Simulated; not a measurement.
# Nb2Li2O8Rb, PBE: a self-consistent calculation at fixed positions

Program: an electronic-structure code (development build), plane waves with its own PAW datasets. The cell is a known structure type with other elements put in, then strained and with its atoms displaced. It was generated, and needn't be a real material.

## Input

Lengths are in Å, energies in eV and positions fractional. Keys for the starting density, mixing and convergence are left out.

```yaml
crystal:
  lattice:
    - [5.570709, -0.036199, -0.014516]
    - [-2.770233, 5.371286, 0.128957]
    - [0.1391, 2.442908, 6.088418]
  atoms:
    - { symbol: Nb, position: [0.25399, 0.5524, 0.664158] }
    - { symbol: Nb, position: [0.727629, 0.469583, 0.328381] }
    - { symbol: Li, position: [0.02426, 0.064273, 0.255246] }
    - { symbol: Li, position: [0.974908, 0.940733, 0.752164] }
    - { symbol: O, position: [0.978751, 0.258323, 0.90128] }
    - { symbol: O, position: [0.036798, 0.763437, 0.091513] }
    - { symbol: O, position: [0.509901, 0.750357, 0.815166] }
    - { symbol: O, position: [0.499742, 0.236252, 0.184535] }
    - { symbol: O, position: [0.51886, 0.709908, 0.321377] }
    - { symbol: O, position: [0.445634, 0.25873, 0.668854] }
    - { symbol: O, position: [0.001188, 0.692005, 0.551872] }
    - { symbol: O, position: [0.955772, 0.282689, 0.454704] }
    - { symbol: Rb, position: [0.494675, 0.999459, 0.996052] }
kpoints:
  mp_grid: { grid: [4, 4, 3], shift: [0.0, 0.0, 0.5] }
magnetization:
  spin_polarized: false
scf:
  occupations: { method: fermi_dirac }
  lower_state_search: "off"
hamiltonian:
  pseudopotentials: { kind: paw }
  xc: pbe
basis:
  ecutwfc: 420
```

## Result

- Free energy: -17320.2622 eV per cell, -1332.3279 eV per atom (its zero depends on the PAW datasets)
- Energy extrapolated to zero smearing: -17320.0826 eV per cell
- Valence electrons: 89
- k-points at the start of the run: 26
- Spin: not polarised

Electrons near each atom are the smooth valence density's integral over a sphere (radii in Å: Nb 1.40, Li 1.40, O 0.95, Rb 1.40). The spheres may overlap, only waves up to 11 Å⁻¹ are summed, and the values aren't ionic charges.

| Atom | Electrons |
|---|---|
| Nb 1 | 11.67 |
| Nb 2 | 11.48 |
| Li 3 | 2.56 |
| Li 4 | 2.64 |
| O 5 | 5.65 |
| O 6 | 5.62 |
| O 7 | 5.59 |
| O 8 | 5.59 |
| O 9 | 5.51 |
| O 10 | 5.47 |
| O 11 | 5.58 |
| O 12 | 5.51 |
| Rb 13 | 7.85 |

Long-wave Fourier components of the smooth valence density, as its integral over the cell times exp(-iG·r), in electrons:

| h k l | d, Å | Re | Im |
|---|---|---|---|
| 0 0 1 | 6.032 | -5.33 | 0.23 |
| 0 1 0 | 4.923 | -11.9 | 0.81 |
| 1 -1 0 | 4.871 | -7.76 | -0.76 |
| 0 1 1 | 4.865 | 16.0 | 0.64 |
| 1 0 0 | 4.825 | -3.45 | -0.20 |
| 1 0 1 | 4.224 | 9.57 | 0.79 |
| 1 -1 -1 | 4.169 | 14.3 | 1.18 |
| 1 -1 1 | 3.498 | -18.6 | -1.15 |
| 1 0 -1 | 3.433 | -18.5 | -2.29 |
| 0 1 -1 | 3.240 | 17.1 | -0.18 |
| 0 1 2 | 3.191 | 9.20 | -1.21 |
| 0 0 2 | 3.016 | -6.98 | -0.40 |
| 1 -2 -1 | 2.978 | -14.5 | -3.44 |
| 1 1 1 | 2.977 | -13.4 | -2.94 |

This state isn't known to be the ground state.
